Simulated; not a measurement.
# PbPd3, PBE: a self-consistent calculation at fixed positions

Program: an electronic-structure code (development build), plane waves with its own PAW datasets. The cell is a known structure type with other elements put in, then strained and with its atoms displaced. It was generated, and needn't be a real material.

## Input

Lengths are in Å, energies in eV and positions fractional. Keys for the starting density, mixing and convergence are left out.

```yaml
crystal:
  lattice:
    - [4.070763, -0.097969, -0.023088]
    - [-0.097969, 3.917583, -0.011179]
    - [-0.023088, -0.011179, 4.072391]
  atoms:
    - { symbol: Pb, position: [0.994086, 0.009231, 0.009159] }
    - { symbol: Pd, position: [0.008333, 0.51022, 0.498465] }
    - { symbol: Pd, position: [0.501455, 0.002228, 0.512269] }
    - { symbol: Pd, position: [0.492294, 0.497304, 0.004675] }
kpoints:
  mp_grid: { grid: [5, 5, 5], shift: [0.5, 0.5, 0.5] }
magnetization:
  spin_polarized: false
scf:
  occupations: { method: fermi_dirac }
  lower_state_search: "off"
hamiltonian:
  pseudopotentials: { kind: paw }
  xc: pbe
basis:
  ecutwfc: 420
```

## Result

- Free energy: -32825.8689 eV per cell, -8206.4672 eV per atom (its zero depends on the PAW datasets)
- Energy extrapolated to zero smearing: -32825.8493 eV per cell
- Valence electrons: 68
- k-points at the start of the run: 63
- Spin: not polarised

Electrons near each atom are the smooth valence density's integral over a sphere (radii in Å: Pb 1.40, Pd 1.40). The spheres may overlap, only waves up to 11 Å⁻¹ are summed, and the values aren't ionic charges.

| Atom | Electrons |
|---|---|
| Pb 1 | 12.22 |
| Pd 2 | 17.40 |
| Pd 3 | 17.39 |
| Pd 4 | 17.40 |

Long-wave Fourier components of the smooth valence density, as the integral over the cell of the density times exp(-iG·r), in electrons:

| h k l | d, Å | Re | Im |
|---|---|---|---|
| 0 0 1 | 4.072 | -4.46 | -0.02 |
| 1 0 0 | 4.067 | -4.49 | -0.93 |
| 0 1 0 | 3.914 | -4.44 | -0.09 |
| 1 0 -1 | 2.894 | -4.13 | 1.27 |
| 1 -1 0 | 2.892 | -4.16 | 0.85 |
| 1 0 1 | 2.861 | -4.14 | -0.86 |
| 0 1 -1 | 2.830 | -4.08 | -2.05 |
| 0 1 1 | 2.813 | -4.09 | -0.26 |
| 1 1 0 | 2.753 | -3.99 | 2.09 |
| 1 -1 -1 | 2.362 | 33.2 | 2.18 |
| 1 -1 1 | 2.354 | 33.1 | -0.24 |
| 1 1 -1 | 2.294 | 31.9 | 0.40 |
| 1 1 1 | 2.268 | 31.5 | -1.91 |
| 0 0 2 | 2.036 | 27.1 | -1.97 |

This state isn't known to be the ground state.
